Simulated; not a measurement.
# Te4Li4Eu4, PBE +U: a self-consistent calculation at fixed positions

Program: an electronic-structure code (development build), plane waves with its own PAW datasets. The cell is a known structure type with other elements put in, at an estimated volume. It was generated, and needn't be a real material.

## Input

Lengths are in Å, energies in eV and positions fractional. Keys for the starting density, mixing and convergence are left out.

```yaml
crystal:
  lattice:
    - [4.75328108, 4.75328108, 0.0]
    - [4.75328108, -4.75328108, 0.0]
    - [0.0, 0.0, 7.58030022]
  atoms:
    - { symbol: Te, position: [0.25, 0.0, 0.2056] }
    - { symbol: Te, position: [0.75, 0.5, 0.2056] }
    - { symbol: Te, position: [0.25, 0.5, 0.7944] }
    - { symbol: Te, position: [0.75, 0.0, 0.7944] }
    - { symbol: Li, position: [0.0, 0.75, 0.0] }
    - { symbol: Li, position: [0.5, 0.25, 0.0] }
    - { symbol: Li, position: [0.0, 0.25, 0.0] }
    - { symbol: Li, position: [0.5, 0.75, 0.0] }
    - { symbol: Eu, position: [0.25, 0.0, 0.67] }
    - { symbol: Eu, position: [0.75, 0.5, 0.67] }
    - { symbol: Eu, position: [0.25, 0.5, 0.33] }
    - { symbol: Eu, position: [0.75, 0.0, 0.33] }
kpoints:
  mp_grid: { grid: [3, 3, 3], shift: [0.0, 0.0, 0.5] }
magnetization:
  spin_polarized: true
scf:
  occupations: { method: fermi_dirac }
hamiltonian:
  pseudopotentials: { kind: paw }
  xc: pbe
  hubbard:
    projectors: all-electron-ortho-atomic
    sites: [{ species: Eu, l: f, u_eff: 6.4 }]
basis:
  ecutwfc: 420
```

## Result

- Free energy: -63815.6879 eV per cell, -5317.9740 eV per atom (its zero depends on the PAW datasets)
- Energy extrapolated to zero smearing: -63815.6274 eV per cell
- Valence electrons: 144
- k-points at the start of the run: 6
- Spin: collinear
- Total spin moment of the cell: about 31.7 μB

Electrons near each atom are the smooth valence density's integral over a sphere (radii in Å: Te 1.40, Li 1.40, Eu 1.40). The spheres may overlap, only waves up to 11 Å⁻¹ are summed, and the values aren't ionic charges. The spin moments are the program's own, from other spheres that don't overlap.

| Atom | Electrons | Spin moment, μB |
|---|---|---|
| Te 1 | 14.16 | -0.03 |
| Te 2 | 14.16 | -0.03 |
| Te 3 | 14.16 | -0.03 |
| Te 4 | 14.16 | -0.03 |
| Li 5 | 2.70 | 0.05 |
| Li 6 | 2.70 | 0.05 |
| Li 7 | 2.70 | 0.05 |
| Li 8 | 2.70 | 0.05 |
| Eu 9 | 14.84 | 7.22 |
| Eu 10 | 14.84 | 7.22 |
| Eu 11 | 14.84 | 7.22 |
| Eu 12 | 14.84 | 7.22 |

Long-wave Fourier components of the smooth valence density, as its integral over the cell times exp(-iG·r), in electrons:

| h k l | d, Å | Re | Im |
|---|---|---|---|
| 0 0 1 | 7.580 | -2.69 | 0.00 |
| 1 1 1 | 4.027 | -2.70 | 0.00 |
| 1 1 -1 | 4.027 | 2.70 | 0.00 |
| 1 -1 1 | 4.027 | -2.70 | 0.00 |
| 1 -1 -1 | 4.027 | 2.70 | 0.00 |
| 0 0 2 | 3.790 | -54.5 | 0.00 |
| 0 2 0 | 3.361 | 76.2 | 0.00 |
| 2 0 0 | 3.361 | -76.2 | 0.00 |
| 0 2 1 | 3.073 | -16.0 | 0.00 |
| 0 2 -1 | 3.073 | -16.0 | 0.00 |
| 2 0 1 | 3.073 | 16.0 | 0.00 |
| 2 0 -1 | 3.073 | 16.0 | 0.00 |
| 1 1 2 | 2.963 | -52.5 | 0.00 |
| 1 1 -2 | 2.963 | 52.5 | 0.00 |

This state isn't known to be the ground state.
